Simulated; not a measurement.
# O6K6F2C2, PBE: a self-consistent calculation at fixed positions

Program: an electronic-structure code (development build), plane waves with its own PAW datasets. The cell is a known structure type with other elements put in, then strained and with its atoms displaced. It was generated, and needn't be a real material.

## Input

Lengths are in Å, energies in eV and positions fractional. Keys for the starting density, mixing and convergence are left out.

```yaml
crystal:
  lattice:
    - [3.941449, 6.874545, 0.086355]
    - [-3.570201, 6.717532, 0.193596]
    - [-0.086664, 0.133129, 6.201637]
  atoms:
    - { symbol: O, position: [0.676728, 0.499195, 0.2418] }
    - { symbol: O, position: [0.325376, 0.499446, 0.757716] }
    - { symbol: O, position: [0.812802, 0.178492, 0.241749] }
    - { symbol: O, position: [0.185239, 0.825558, 0.748588] }
    - { symbol: O, position: [0.000653, 0.302009, 0.240518] }
    - { symbol: O, position: [0.98982, 0.689837, 0.753615] }
    - { symbol: K, position: [0.252091, 0.915492, 0.248857] }
    - { symbol: K, position: [0.754507, 0.088035, 0.735299] }
    - { symbol: K, position: [0.839345, 0.757099, 0.256586] }
    - { symbol: K, position: [0.160226, 0.253911, 0.753505] }
    - { symbol: F, position: [0.493832, 0.008414, 0.005292] }
    - { symbol: F, position: [0.504458, 0.995533, 0.507434] }
    - { symbol: C, position: [0.831473, 0.333248, 0.261706] }
    - { symbol: C, position: [0.172481, 0.6716, 0.753239] }
    - { symbol: K, position: [0.414879, 0.338392, 0.249134] }
    - { symbol: K, position: [0.601077, 0.653551, 0.741519] }
kpoints:
  mp_grid: { grid: [3, 3, 3], shift: [0.0, 0.5, 0.5] }
magnetization:
  spin_polarized: false
scf:
  occupations: { method: fermi_dirac }
  lower_state_search: "off"
hamiltonian:
  pseudopotentials: { kind: paw }
  xc: pbe
basis:
  ecutwfc: 420
```

## Result

- Free energy: -14758.9849 eV per cell, -922.4366 eV per atom (its zero depends on the PAW datasets)
- Energy extrapolated to zero smearing: -14758.9849 eV per cell
- Valence electrons: 112
- k-points at the start of the run: 14
- Spin: not polarised

Electrons near each atom are the smooth valence density's integral over a sphere (radii in Å: O 0.95, K 1.40, F 0.96, C 1.06). The spheres may overlap, only waves up to 11 Å⁻¹ are summed, and the values aren't ionic charges.

| Atom | Electrons |
|---|---|
| O 1 | 6.07 |
| O 2 | 6.04 |
| O 3 | 5.97 |
| O 4 | 6.03 |
| O 5 | 6.03 |
| O 6 | 5.82 |
| K 7 | 7.83 |
| K 8 | 7.83 |
| K 9 | 7.81 |
| K 10 | 7.82 |
| F 11 | 6.66 |
| F 12 | 6.67 |
| C 13 | 6.62 |
| C 14 | 6.21 |
| K 15 | 7.82 |
| K 16 | 7.81 |

Long-wave Fourier components of the smooth valence density, as the integral over the cell of the density times exp(-iG·r), in electrons:

| h k l | d, Å | Re | Im |
|---|---|---|---|
| 1 1 0 | 6.786 | -2.82 | -0.11 |
| 1 0 0 | 6.707 | -4.21 | 0.99 |
| 0 1 0 | 6.433 | 5.14 | -0.70 |
| 0 0 1 | 6.196 | 0.02 | 0.06 |
| 1 1 1 | 4.677 | -15.0 | -1.05 |
| 0 1 1 | 4.569 | -16.9 | -2.04 |
| 1 0 -1 | 4.563 | -14.7 | -2.13 |
| 1 0 1 | 4.539 | 15.5 | -1.05 |
| 1 1 -1 | 4.480 | 14.9 | 0.49 |
| 0 1 -1 | 4.364 | 15.0 | -0.36 |
| 2 1 0 | 3.961 | 7.97 | -0.18 |
| 1 2 0 | 3.793 | -9.86 | -0.32 |
| 1 -1 0 | 3.751 | -7.11 | -0.83 |
| 2 2 0 | 3.393 | -4.49 | -0.35 |

This state isn't known to be the ground state.
